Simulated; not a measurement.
# Ti2Ge2La2, r2SCAN: a self-consistent calculation at fixed positions

Program: an electronic-structure code (development build), plane waves with its own PAW datasets. The cell is a known structure type with other elements put in, at an estimated volume. It was generated, and needn't be a real material.

## Input

Lengths are in Å, energies in eV and positions fractional. Keys for the starting density, mixing and convergence are left out.

```yaml
crystal:
  lattice:
    - [0.0, 4.101674, 0.0]
    - [4.101674, 0.0, 0.0]
    - [2.050837, 2.050837, -7.794086]
  atoms:
    - { symbol: Ti, position: [0.5, 0.0, 0.0] }
    - { symbol: Ti, position: [0.0, 0.5, 0.0] }
    - { symbol: Ge, position: [0.134, 0.134, 0.732] }
    - { symbol: Ge, position: [0.866, 0.866, 0.268] }
    - { symbol: La, position: [0.323, 0.323, 0.354] }
    - { symbol: La, position: [0.677, 0.677, 0.646] }
kpoints:
  mp_grid: { grid: [5, 5, 3], shift: [0.0, 0.0, 0.0] }
magnetization:
  spin_polarized: false
scf:
  occupations: { method: fermi_dirac }
  lower_state_search: "off"
hamiltonian:
  pseudopotentials: { kind: paw }
  xc: r2scan
basis:
  ecutwfc: 500
```

## Result

- Free energy: -26146.7564 eV per cell, -4357.7927 eV per atom (its zero depends on the PAW datasets)
- Energy extrapolated to zero smearing: -26146.6034 eV per cell
- Valence electrons: 74
- k-points at the start of the run: 24
- Spin: not polarised

Electrons near each atom are the smooth valence density's integral over a sphere (radii in Å: Ti 1.40, Ge 1.40, La 1.40). The spheres may overlap, only waves up to 11 Å⁻¹ are summed, and the values aren't ionic charges.

| Atom | Electrons |
|---|---|
| Ti 1 | 10.71 |
| Ti 2 | 10.71 |
| Ge 3 | 13.23 |
| Ge 4 | 13.23 |
| La 5 | 8.35 |
| La 6 | 8.35 |

Long-wave Fourier components of the smooth valence density, as its integral over the cell times exp(-iG·r), in electrons:

| h k l | d, Å | Re | Im |
|---|---|---|---|
| 0 0 1 | 7.794 | 7.78 | 0.00 |
| 0 1 0 | 3.967 | 9.59 | 0.00 |
| 0 1 1 | 3.967 | 9.59 | 0.00 |
| 1 0 0 | 3.967 | 9.59 | 0.00 |
| 1 0 1 | 3.967 | 9.59 | 0.00 |
| 0 0 2 | 3.897 | -7.44 | 0.00 |
| 0 1 2 | 3.220 | -7.86 | 0.00 |
| 0 1 -1 | 3.220 | -7.87 | 0.00 |
| 1 0 2 | 3.220 | -7.86 | 0.00 |
| 1 0 -1 | 3.220 | -7.87 | 0.00 |
| 1 1 1 | 2.900 | 12.6 | 0.00 |
| 1 -1 0 | 2.900 | 12.6 | 0.00 |
| 1 1 0 | 2.718 | -19.4 | 0.00 |
| 1 1 2 | 2.718 | -19.4 | 0.00 |

This state isn't known to be the ground state.
